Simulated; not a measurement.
# Bi2Cd2I2Se4, PBEsol: a self-consistent calculation at fixed positions

Program: an electronic-structure code (development build), plane waves with its own PAW datasets. The cell is strained, with displaced atoms. It was generated, and needn't be a real material.

## Input

Lengths are in Å, energies in eV and positions fractional. Keys for the starting density, mixing and convergence are left out.

```yaml
crystal:
  lattice:
    - [0.000894, 4.159457, 0.001676]
    - [6.767078, -2.078271, -0.001194]
    - [0.15566, -0.004042, -10.101795]
  atoms:
    - { symbol: Bi, position: [0.255882, 0.567245, 0.310843] }
    - { symbol: Bi, position: [0.716653, 0.425213, 0.687504] }
    - { symbol: Cd, position: [0.980331, 0.996748, 0.503215] }
    - { symbol: Cd, position: [0.005094, 0.985731, 0.996853] }
    - { symbol: I, position: [0.380051, 0.735463, 0.921636] }
    - { symbol: I, position: [0.671467, 0.2831, 0.065013] }
    - { symbol: Se, position: [0.914861, 0.853289, 0.257064] }
    - { symbol: Se, position: [0.078743, 0.144601, 0.74624] }
    - { symbol: Se, position: [0.353533, 0.707717, 0.562593] }
    - { symbol: Se, position: [0.622835, 0.277371, 0.448668] }
kpoints:
  mp_grid: { grid: [5, 3, 2], shift: [0.0, 0.5, 0.5] }
magnetization:
  spin_polarized: false
scf:
  occupations: { method: fermi_dirac }
  lower_state_search: "off"
hamiltonian:
  pseudopotentials: { kind: paw }
  xc: pbesol
basis:
  ecutwfc: 420
```

## Result

- Free energy: -77417.9601 eV per cell, -7741.7960 eV per atom (its zero depends on the PAW datasets)
- Energy extrapolated to zero smearing: -77417.9600 eV per cell
- Valence electrons: 168
- k-points at the start of the run: 15
- Spin: not polarised

Electrons near each atom are the smooth valence density's integral over a sphere (radii in Å: Bi 1.40, Cd 1.40, I 1.40, Se 1.40). The spheres may overlap, only waves up to 11 Å⁻¹ are summed, and the values aren't ionic charges.

| Atom | Electrons |
|---|---|
| Bi 1 | 12.65 |
| Bi 2 | 12.70 |
| Cd 3 | 18.67 |
| Cd 4 | 18.72 |
| I 5 | 15.14 |
| I 6 | 15.09 |
| Se 7 | 14.96 |
| Se 8 | 14.99 |
| Se 9 | 14.97 |
| Se 10 | 15.00 |

Long-wave Fourier components of the smooth valence density, as its integral over the cell times exp(-iG·r), in electrons:

| h k l | d, Å | Re | Im |
|---|---|---|---|
| 0 0 1 | 10.102 | -11.4 | 2.96 |
| 0 1 0 | 6.767 | 20.2 | 1.50 |
| 0 1 1 | 5.663 | 19.4 | 2.54 |
| 0 1 -1 | 5.582 | -0.60 | 0.47 |
| 0 0 2 | 5.051 | 28.1 | 0.33 |
| 0 1 2 | 4.078 | 11.8 | 1.36 |
| 0 1 -2 | 4.018 | 32.8 | -3.19 |
| 1 0 0 | 3.976 | 19.0 | 2.86 |
| 1 -1 0 | 3.975 | 16.1 | 0.99 |
| 1 -1 -1 | 3.706 | 7.46 | -2.26 |
| 1 0 1 | 3.705 | 11.8 | -1.71 |
| 1 0 -1 | 3.695 | -6.48 | 3.38 |
| 1 -1 1 | 3.693 | -7.20 | -0.22 |
| 0 2 0 | 3.383 | -8.60 | 4.12 |

This state isn't known to be the ground state.
